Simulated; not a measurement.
# Sr2Br2O8, PBE: a self-consistent calculation at fixed positions

Program: an electronic-structure code (development build), plane waves with its own PAW datasets. The cell is a known structure type with other elements put in, at an estimated volume. It was generated, and needn't be a real material.

## Input

Lengths are in Å, energies in eV and positions fractional. Keys for the starting density, mixing and convergence are left out.

```yaml
crystal:
  lattice:
    - [0.0, 5.333114, 0.0]
    - [5.333114, 0.0, 0.0]
    - [2.666557, 2.666557, -6.354668]
  atoms:
    - { symbol: Sr, position: [0.875, 0.625, 0.75] }
    - { symbol: Sr, position: [0.125, 0.375, 0.25] }
    - { symbol: Br, position: [0.375, 0.125, 0.75] }
    - { symbol: Br, position: [0.625, 0.875, 0.25] }
    - { symbol: O, position: [0.1577, 0.2824, 0.9098] }
    - { symbol: O, position: [0.7824, 0.9325, 0.4098] }
    - { symbol: O, position: [0.4325, 0.8078, 0.9098] }
    - { symbol: O, position: [0.3078, 0.6577, 0.4098] }
    - { symbol: O, position: [0.8423, 0.7176, 0.0902] }
    - { symbol: O, position: [0.2176, 0.0675, 0.5902] }
    - { symbol: O, position: [0.5675, 0.1922, 0.0902] }
    - { symbol: O, position: [0.6922, 0.3423, 0.5902] }
kpoints:
  mp_grid: { grid: [4, 4, 3], shift: [0.0, 0.0, 0.5] }
magnetization:
  spin_polarized: false
scf:
  occupations: { method: fermi_dirac }
  lower_state_search: "off"
hamiltonian:
  pseudopotentials: { kind: paw }
  xc: pbe
basis:
  ecutwfc: 420
```

## Result

- Free energy: -17183.3497 eV per cell, -1431.9458 eV per atom (its zero depends on the PAW datasets)
- Energy extrapolated to zero smearing: -17183.2526 eV per cell
- Valence electrons: 82
- k-points at the start of the run: 26
- Spin: not polarised

Electrons near each atom are the smooth valence density's integral over a sphere (radii in Å: Sr 1.40, Br 1.40, O 0.95). The spheres may overlap, only waves up to 11 Å⁻¹ are summed, and the values aren't ionic charges.

| Atom | Electrons |
|---|---|
| Sr 1 | 8.01 |
| Sr 2 | 8.01 |
| Br 3 | 7.60 |
| Br 4 | 7.60 |
| O 5 | 5.63 |
| O 6 | 5.63 |
| O 7 | 5.63 |
| O 8 | 5.63 |
| O 9 | 5.63 |
| O 10 | 5.63 |
| O 11 | 5.63 |
| O 12 | 5.63 |

Long-wave Fourier components of the smooth valence density, as its integral over the cell times exp(-iG·r), in electrons:

| h k l | d, Å | Re | Im |
|---|---|---|---|
| 0 1 0 | 4.918 | 2.11 | 0.00 |
| 0 1 1 | 4.918 | 2.11 | 0.00 |
| 1 0 0 | 4.918 | -2.11 | 0.00 |
| 1 0 1 | 4.918 | 2.11 | 0.00 |
| 0 1 2 | 3.317 | -4.89 | 0.00 |
| 0 1 -1 | 3.317 | -4.89 | 0.00 |
| 1 0 2 | 3.317 | 4.89 | 0.00 |
| 1 0 -1 | 3.317 | -4.89 | 0.00 |
| 1 1 0 | 3.243 | -16.6 | 0.00 |
| 1 1 2 | 3.243 | 16.6 | 0.00 |
| 1 -1 1 | 3.243 | 16.6 | 0.00 |
| 1 -1 -1 | 3.243 | -16.6 | 0.00 |
| 0 0 2 | 3.177 | 0.30 | 0.00 |
| 0 2 1 | 2.667 | -6.87 | 0.00 |

This state isn't known to be the ground state.
